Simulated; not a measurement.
# O4Bi2K2, PBE: a self-consistent calculation at fixed positions

Program: an electronic-structure code (development build), plane waves with its own PAW datasets. The cell is disordered. It was generated, and needn't be a real material.

## Input

Lengths are in Å, energies in eV and positions fractional. Keys for the starting density, mixing and convergence are left out.

```yaml
crystal:
  lattice:
    - [5.554628, 0.409226, -0.496101]
    - [-0.397861, 5.148694, -0.104154]
    - [0.877246, 0.546629, 5.43375]
  atoms:
    - { symbol: O, position: [0.218832, 0.428359, 0.196484] }
    - { symbol: O, position: [0.933258, 0.374474, 0.386128] }
    - { symbol: O, position: [0.777021, 0.716955, 0.061296] }
    - { symbol: O, position: [0.010983, 0.737467, 0.585257] }
    - { symbol: Bi, position: [0.131888, 0.909356, 0.176991] }
    - { symbol: Bi, position: [0.205105, 0.133161, 0.68269] }
    - { symbol: K, position: [0.639516, 0.219285, 0.025065] }
    - { symbol: K, position: [0.53304, 0.650841, 0.508695] }
kpoints:
  mp_grid: { grid: [3, 4, 3], shift: [0.5, 0.0, 0.0] }
magnetization:
  spin_polarized: false
scf:
  occupations: { method: fermi_dirac, width: 0.1341 }
  lower_state_search: "off"
hamiltonian:
  pseudopotentials: { kind: paw }
  xc: pbe
basis:
  ecutwfc: 420
```

## Result

- Free energy: -30130.1856 eV per cell, -3766.2732 eV per atom (its zero depends on the PAW datasets)
- Energy extrapolated to zero smearing: -30130.0797 eV per cell
- Valence electrons: 72
- k-points at the start of the run: 19
- Spin: not polarised

Electrons near each atom are the smooth valence density's integral over a sphere (radii in Å: O 0.95, Bi 1.40, K 1.40). The spheres may overlap, only waves up to 11 Å⁻¹ are summed, and the values aren't ionic charges.

| Atom | Electrons |
|---|---|
| O 1 | 5.39 |
| O 2 | 5.31 |
| O 3 | 5.43 |
| O 4 | 5.40 |
| Bi 5 | 12.68 |
| Bi 6 | 12.78 |
| K 7 | 7.91 |
| K 8 | 7.90 |

Long-wave Fourier components of the smooth valence density, as the integral over the cell of the density times exp(-iG·r), in electrons:

| h k l | d, Å | Re | Im |
|---|---|---|---|
| 1 0 0 | 5.575 | 12.4 | -11.2 |
| 0 0 1 | 5.502 | -1.59 | -8.66 |
| 0 1 0 | 5.154 | 4.42 | 1.20 |
| 1 0 1 | 4.078 | -1.03 | 1.33 |
| 0 1 1 | 3.893 | 11.3 | 1.73 |
| 1 -1 0 | 3.797 | 10.3 | -12.9 |
| 1 0 -1 | 3.772 | -4.21 | 10.4 |
| 1 1 0 | 3.771 | 0.38 | -7.34 |
| 0 1 -1 | 3.642 | 1.22 | -8.16 |
| 1 1 1 | 3.269 | 6.28 | 4.79 |
| 1 -1 1 | 3.131 | -0.38 | 0.60 |
| 1 -1 -1 | 3.120 | -4.96 | -11.6 |
| 1 1 -1 | 2.973 | -1.13 | 16.2 |
| 2 0 0 | 2.787 | -4.49 | -15.1 |

This state isn't known to be the ground state.
